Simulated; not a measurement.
# Si5Ag4Li6Ge, a composed functional: a self-consistent calculation at fixed positions

Program: an electronic-structure code (development build), plane waves with its own PAW datasets. The cell is a crystal's, with a point defect. It was generated, and needn't be a real material.

## Input

Lengths are in Å, energies in eV and positions fractional. Keys for the starting density, mixing and convergence are left out.

```yaml
crystal:
  lattice:
    - [5.723782, 0.041901, -0.05533]
    - [0.041901, 6.044821, 0.008114]
    - [-0.056326, 0.00826, 6.079163]
  atoms:
    - { symbol: Si, position: [0.22364, 0.235526, 0.263182] }
    - { symbol: Si, position: [0.257419, 0.245272, 0.750338] }
    - { symbol: Si, position: [0.757549, 0.770388, 0.746939] }
    - { symbol: Si, position: [0.750058, 0.760239, 0.252024] }
    - { symbol: Ag, position: [0.014472, 0.998276, 0.004054] }
    - { symbol: Ag, position: [0.4895, 0.017163, 0.491688] }
    - { symbol: Ag, position: [0.500338, 0.51352, 0.010223] }
    - { symbol: Ag, position: [0.987536, 0.493597, 0.499458] }
    - { symbol: Li, position: [0.997218, 0.012217, 0.496933] }
    - { symbol: Li, position: [0.514813, 0.982644, 0.992556] }
    - { symbol: Li, position: [0.511192, 0.502349, 0.502416] }
    - { symbol: Li, position: [0.992411, 0.494431, 0.004866] }
    - { symbol: Ge, position: [0.24308, 0.739219, 0.252347] }
    - { symbol: Si, position: [0.749084, 0.2397, 0.739786] }
    - { symbol: Li, position: [0.737963, 0.261487, 0.253502] }
    - { symbol: Li, position: [0.254324, 0.743139, 0.74537] }
kpoints:
  mp_grid: { grid: [3, 3, 3], shift: [0.5, 0.0, 0.0] }
magnetization:
  spin_polarized: false
scf:
  occupations: { method: fermi_dirac, width: 0.0487 }
  lower_state_search: "off"
hamiltonian:
  pseudopotentials: { kind: paw }
  xc: { exchange: { rpbe: 0.41, slater: 0.59 }, correlation: lda }
basis:
  ecutwfc: 420
```

## Result

- Free energy: -38773.4889 eV per cell, -2423.3431 eV per atom (its zero depends on the PAW datasets)
- Energy extrapolated to zero smearing: -38773.4656 eV per cell
- Valence electrons: 128
- k-points at the start of the run: 14
- Spin: not polarised

Electrons near each atom are the smooth valence density's integral over a sphere (radii in Å: Si 1.40, Ag 1.40, Li 1.40, Ge 1.40). The spheres may overlap, only waves up to 11 Å⁻¹ are summed, and the values aren't ionic charges.

| Atom | Electrons |
|---|---|
| Si 1 | 3.54 |
| Si 2 | 3.45 |
| Si 3 | 3.42 |
| Si 4 | 3.45 |
| Ag 5 | 18.52 |
| Ag 6 | 18.55 |
| Ag 7 | 18.39 |
| Ag 8 | 18.49 |
| Li 9 | 3.30 |
| Li 10 | 3.19 |
| Li 11 | 3.14 |
| Li 12 | 3.12 |
| Ge 13 | 13.22 |
| Si 14 | 3.44 |
| Li 15 | 3.10 |
| Li 16 | 3.03 |

Long-wave Fourier components of the smooth valence density, as its integral over the cell times exp(-iG·r), in electrons:

| h k l | d, Å | Re | Im |
|---|---|---|---|
| 0 0 1 | 6.078 | -0.85 | -12.1 |
| 0 1 0 | 6.044 | -0.09 | 8.71 |
| 1 0 0 | 5.723 | 0.65 | -10.2 |
| 0 1 1 | 4.292 | 9.17 | 5.05 |
| 0 1 -1 | 4.280 | -8.86 | 3.19 |
| 1 0 -1 | 4.207 | 8.91 | -1.61 |
| 1 1 0 | 4.186 | 9.55 | -2.80 |
| 1 0 1 | 4.128 | -9.05 | -0.92 |
| 1 -1 0 | 4.126 | -9.33 | -2.44 |
| 1 1 -1 | 3.466 | 46.5 | 8.26 |
| 1 -1 -1 | 3.439 | 47.1 | -5.41 |
| 1 1 1 | 3.428 | 46.9 | -10.5 |
| 1 -1 1 | 3.389 | 46.4 | 11.3 |
| 0 0 2 | 3.039 | 39.0 | -0.45 |

This state isn't known to be the ground state.
